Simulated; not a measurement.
# AgW, a composed functional: a self-consistent calculation at fixed positions

Program: an electronic-structure code (development build), plane waves with its own PAW datasets. The cell is a known structure type with other elements put in, at an estimated volume. It was generated, and needn't be a real material.

## Input

Lengths are in Å, energies in eV and positions fractional. Keys for the starting density, mixing and convergence are left out.

```yaml
crystal:
  lattice:
    - [0.0, 2.59346472, 2.59346472]
    - [2.59346472, 0.0, 2.59346472]
    - [2.59346472, 2.59346472, 0.0]
  atoms:
    - { symbol: Ag, position: [0.5, 0.5, 0.5] }
    - { symbol: W, position: [0.0, 0.0, 0.0], spin: 1.0 }
kpoints:
  mp_grid: { grid: [4, 4, 4], shift: [0, 0, 0] }
magnetization:
  spin_polarized: true
scf:
  occupations: { method: fermi_dirac }
hamiltonian:
  pseudopotentials: { kind: paw }
  xc: { preset: r2scan0, exx: 0.149 }
basis:
  ecutwfc: 500
```

## Result

The hybrid ran on the mesh above. Its free energy and density were then corrected to a 6×6×6 mesh, by adding the change that an r2SCAN run showed between the two meshes.

- Free energy: -17993.6360 eV per cell, -8996.8180 eV per atom (its zero depends on the PAW datasets)
- Valence electrons: 33
- k-points at the start of the run: 8
- Spin: collinear
- Total spin moment of the cell: about -0.1 μB

Electrons near each atom are the smooth valence density's integral over a sphere (radii in Å: Ag 1.40, W 1.40). The spheres may overlap, only waves up to 11 Å⁻¹ are summed, and the values aren't ionic charges. The spin moments are the program's own, from other spheres that don't overlap.

| Atom | Electrons | Spin moment, μB |
|---|---|---|
| Ag 1 | 18.75 | -0.02 |
| W 2 | 12.24 | -0.09 |

Long-wave Fourier components of the smooth valence density, as its integral over the cell times exp(-iG·r), in electrons:

| h k l | d, Å | Re | Im |
|---|---|---|---|
| 1 1 1 | 2.995 | -5.38 | 0.00 |
| 0 0 1 | 2.995 | -5.38 | 0.00 |
| 0 1 0 | 2.995 | -5.38 | 0.00 |
| 1 0 0 | 2.995 | -5.38 | 0.00 |
| 0 1 1 | 2.594 | 17.1 | 0.00 |
| 1 0 1 | 2.594 | 17.1 | 0.00 |
| 1 1 0 | 2.594 | 17.1 | 0.00 |
| 1 1 2 | 1.834 | 10.5 | 0.00 |
| 1 -1 0 | 1.834 | 10.5 | 0.00 |
| 0 1 -1 | 1.834 | 10.5 | 0.00 |
| 1 0 -1 | 1.834 | 10.5 | 0.00 |
| 1 2 1 | 1.834 | 10.5 | 0.00 |
| 2 1 1 | 1.834 | 10.5 | 0.00 |
| 1 -1 1 | 1.564 | -3.27 | 0.00 |

This state isn't known to be the ground state.
